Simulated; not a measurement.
# Ru2O6La2, PBE: a self-consistent calculation at fixed positions

Program: an electronic-structure code (development build), plane waves with its own PAW datasets. The cell is a known structure type with other elements put in, at an estimated volume. It was generated, and needn't be a real material.

## Input

Lengths are in Å, energies in eV and positions fractional. Keys for the starting density, mixing and convergence are left out.

```yaml
crystal:
  lattice:
    - [4.02039047, 0.0, 0.0]
    - [0.0, 4.02039047, 0.0]
    - [0.0, 0.0, 8.04078094]
  atoms:
    - { symbol: Ru, position: [0.0, 0.0, 0.0], spin: 2.0 }
    - { symbol: Ru, position: [0.0, 0.0, 0.5], spin: -2.0 }
    - { symbol: O, position: [0.5, 0.0, 0.0] }
    - { symbol: O, position: [0.5, 0.0, 0.5] }
    - { symbol: O, position: [0.0, 0.5, 0.0] }
    - { symbol: O, position: [0.0, 0.5, 0.5] }
    - { symbol: O, position: [0.0, 0.0, 0.25] }
    - { symbol: O, position: [0.0, 0.0, 0.75] }
    - { symbol: La, position: [0.5, 0.5, 0.25] }
    - { symbol: La, position: [0.5, 0.5, 0.75] }
kpoints:
  mp_grid: { grid: [5, 5, 3], shift: [0.5, 0.5, 0.0] }
magnetization:
  spin_polarized: true
scf:
  occupations: { method: fermi_dirac, width: 0.0214 }
hamiltonian:
  pseudopotentials: { kind: paw }
  xc: pbe
basis:
  ecutwfc: 420
```

## Result

- Free energy: -27666.7073 eV per cell, -2766.6707 eV per atom (its zero depends on the PAW datasets)
- Energy extrapolated to zero smearing: -27666.7018 eV per cell
- Valence electrons: 90
- k-points at the start of the run: 12
- Spin: collinear
- Total spin moment of the cell: about 0.0 μB

Electrons near each atom are the smooth valence density's integral over a sphere (radii in Å: Ru 1.40, O 0.95, La 1.40). The spheres may overlap, only waves up to 11 Å⁻¹ are summed, and the values aren't ionic charges. The spin moments are the program's own, from other spheres that don't overlap.

| Atom | Electrons | Spin moment, μB |
|---|---|---|
| Ru 1 | 15.72 | 0.36 |
| Ru 2 | 15.72 | -0.36 |
| O 3 | 5.69 | 0.05 |
| O 4 | 5.69 | -0.05 |
| O 5 | 5.69 | 0.05 |
| O 6 | 5.69 | -0.05 |
| O 7 | 5.70 | 0.00 |
| O 8 | 5.70 | 0.00 |
| La 9 | 8.05 | 0.00 |
| La 10 | 8.05 | 0.00 |

Long-wave Fourier components of the smooth valence density, as the integral over the cell of the density times exp(-iG·r), in electrons:

| h k l | d, Å | Re | Im |
|---|---|---|---|
| 0 0 2 | 4.020 | 22.0 | 0.00 |
| 0 1 0 | 4.020 | 22.0 | 0.00 |
| 1 0 0 | 4.020 | 22.0 | 0.00 |
| 0 1 2 | 2.843 | 16.8 | 0.00 |
| 0 1 -2 | 2.843 | 16.8 | 0.00 |
| 1 0 2 | 2.843 | 16.8 | 0.00 |
| 1 0 -2 | 2.843 | 16.8 | 0.00 |
| 1 1 0 | 2.843 | 16.8 | 0.00 |
| 1 -1 0 | 2.843 | 16.8 | 0.00 |
| 1 1 2 | 2.321 | -11.8 | 0.00 |
| 1 1 -2 | 2.321 | -11.8 | 0.00 |
| 1 -1 2 | 2.321 | -11.8 | 0.00 |
| 1 -1 -2 | 2.321 | -11.8 | 0.00 |
| 0 0 4 | 2.010 | 32.6 | 0.00 |

This state isn't known to be the ground state.
